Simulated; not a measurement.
# DyBr6LiRb2, PBE: a self-consistent calculation at fixed positions

Program: an electronic-structure code (development build), plane waves with its own PAW datasets. The cell is strained, with displaced atoms. It was generated, and needn't be a real material.

## Input

Lengths are in Å, energies in eV and positions fractional. Keys for the starting density, mixing and convergence are left out.

```yaml
crystal:
  lattice:
    - [0.014525, 7.583471, 0.019777]
    - [7.600417, 0.014525, -0.021116]
    - [3.8226, 3.784828, -5.540225]
  atoms:
    - { symbol: Dy, position: [0.008285, 0.999143, 0.983229] }
    - { symbol: Br, position: [0.263713, 0.281309, 0.469298] }
    - { symbol: Br, position: [0.758803, 0.746292, 0.485389] }
    - { symbol: Li, position: [0.498556, 0.49545, 0.025461] }
    - { symbol: Br, position: [0.255026, 0.254366, 0.989623] }
    - { symbol: Br, position: [0.252966, 0.72688, 0.009598] }
    - { symbol: Br, position: [0.742823, 0.754574, 0.994928] }
    - { symbol: Br, position: [0.760605, 0.246325, 0.97772] }
    - { symbol: Rb, position: [0.734352, 0.224818, 0.531299] }
    - { symbol: Rb, position: [0.230971, 0.704869, 0.527353] }
kpoints:
  mp_grid: { grid: [3, 3, 3], shift: [0.5, 0.0, 0.0] }
magnetization:
  spin_polarized: false
scf:
  occupations: { method: fermi_dirac }
  lower_state_search: "off"
hamiltonian:
  pseudopotentials: { kind: paw }
  xc: pbe
basis:
  ecutwfc: 420
```

## Result

- Free energy: -34057.1367 eV per cell, -3405.7137 eV per atom (its zero depends on the PAW datasets)
- Energy extrapolated to zero smearing: -34056.7042 eV per cell
- Valence electrons: 83
- k-points at the start of the run: 14
- Spin: not polarised

Electrons near each atom are the smooth valence density's integral over a sphere (radii in Å: Dy 1.40, Br 1.40, Li 1.40, Rb 1.40). The spheres may overlap, only waves up to 11 Å⁻¹ are summed, and the values aren't ionic charges.

| Atom | Electrons |
|---|---|
| Dy 1 | 17.90 |
| Br 2 | 6.13 |
| Br 3 | 6.10 |
| Li 4 | 2.68 |
| Br 5 | 6.12 |
| Br 6 | 6.13 |
| Br 7 | 6.15 |
| Br 8 | 6.15 |
| Rb 9 | 7.43 |
| Rb 10 | 7.43 |

Long-wave Fourier components of the smooth valence density, as its integral over the cell times exp(-iG·r), in electrons:

| h k l | d, Å | Re | Im |
|---|---|---|---|
| 0 1 1 | 6.284 | 17.3 | 2.36 |
| 1 0 0 | 6.273 | 14.7 | -0.92 |
| 0 1 0 | 6.251 | 12.1 | -0.12 |
| 1 0 1 | 6.243 | 13.1 | 1.25 |
| 0 0 1 | 5.539 | 16.7 | 3.29 |
| 1 1 1 | 5.379 | 16.5 | -0.84 |
| 1 -1 0 | 5.358 | 16.5 | 2.43 |
| 1 -1 -1 | 3.866 | 19.0 | 1.07 |
| 1 1 2 | 3.859 | 18.7 | 0.67 |
| 1 1 0 | 3.858 | 18.6 | 4.74 |
| 1 -1 1 | 3.837 | 18.7 | -2.72 |
| 0 2 1 | 3.800 | 18.5 | 2.26 |
| 2 0 1 | 3.792 | 18.9 | -0.03 |
| 0 1 2 | 3.329 | 11.7 | 3.75 |

This state isn't known to be the ground state.
